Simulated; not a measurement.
# Ir2LiO5Ag3, PBE: a self-consistent calculation at fixed positions

Program: an electronic-structure code (development build), plane waves with its own PAW datasets. The cell is a crystal's, with a point defect. It was generated, and needn't be a real material.

## Input

Lengths are in Å, energies in eV and positions fractional. Keys for the starting density, mixing and convergence are left out.

```yaml
crystal:
  lattice:
    - [2.630807, 4.61346, -0.003244]
    - [2.637937, -4.61758, -0.016853]
    - [1.817204, -0.010696, -6.188472]
  atoms:
    - { symbol: Ir, position: [0.335095, 0.675428, 0.000948] }
    - { symbol: Ir, position: [0.657568, 0.343526, 0.005183] }
    - { symbol: Li, position: [0.029341, 0.99989, 0.99574] }
    - { symbol: O, position: [0.415007, 0.43357, 0.806892] }
    - { symbol: O, position: [0.599197, 0.597434, 0.198538] }
    - { symbol: O, position: [0.907972, 0.265557, 0.172303] }
    - { symbol: O, position: [0.265582, 0.949156, 0.155753] }
    - { symbol: O, position: [0.077929, 0.743925, 0.833889] }
    - { symbol: Ag, position: [0.847203, 0.173677, 0.50433] }
    - { symbol: Ag, position: [0.171205, 0.812346, 0.519177] }
    - { symbol: Ag, position: [0.493192, 0.502678, 0.51209] }
kpoints:
  mp_grid: { grid: [4, 4, 3], shift: [0.5, 0.0, 0.5] }
magnetization:
  spin_polarized: false
scf:
  occupations: { method: fermi_dirac }
  lower_state_search: "off"
hamiltonian:
  pseudopotentials: { kind: paw }
  xc: pbe
basis:
  ecutwfc: 420
```

## Result

- Free energy: -49675.5205 eV per cell, -4515.9564 eV per atom (its zero depends on the PAW datasets)
- Energy extrapolated to zero smearing: -49675.3942 eV per cell
- Valence electrons: 124
- k-points at the start of the run: 24
- Spin: not polarised

Electrons near each atom are the smooth valence density's integral over a sphere (radii in Å: Ir 1.40, Li 1.40, O 0.95, Ag 1.40). The spheres may overlap, only waves up to 11 Å⁻¹ are summed, and the values aren't ionic charges.

| Atom | Electrons |
|---|---|
| Ir 1 | 16.03 |
| Ir 2 | 16.08 |
| Li 3 | 3.68 |
| O 4 | 5.75 |
| O 5 | 5.65 |
| O 6 | 5.63 |
| O 7 | 5.67 |
| O 8 | 5.72 |
| Ag 9 | 17.99 |
| Ag 10 | 18.15 |
| Ag 11 | 18.59 |

Long-wave Fourier components of the smooth valence density, as its integral over the cell times exp(-iG·r), in electrons:

| h k l | d, Å | Re | Im |
|---|---|---|---|
| 0 0 1 | 6.181 | -6.62 | -1.51 |
| 1 -1 0 | 4.615 | -9.12 | -3.44 |
| 0 1 0 | 4.431 | -17.8 | 4.16 |
| 1 0 0 | 4.429 | -10.9 | -6.72 |
| 0 1 1 | 4.127 | -12.9 | -2.75 |
| 1 0 1 | 4.118 | -3.46 | -1.39 |
| 1 -1 -1 | 3.704 | -11.3 | -8.60 |
| 1 -1 1 | 3.693 | -4.52 | -4.35 |
| 1 0 -1 | 3.239 | -15.3 | -2.24 |
| 0 1 -1 | 3.236 | -3.04 | 4.91 |
| 0 0 2 | 3.091 | 46.7 | -10.2 |
| 0 1 2 | 2.901 | -6.69 | -3.09 |
| 1 0 2 | 2.895 | -4.74 | 0.27 |
| 1 -2 0 | 2.628 | -30.8 | -0.25 |

This state isn't known to be the ground state.
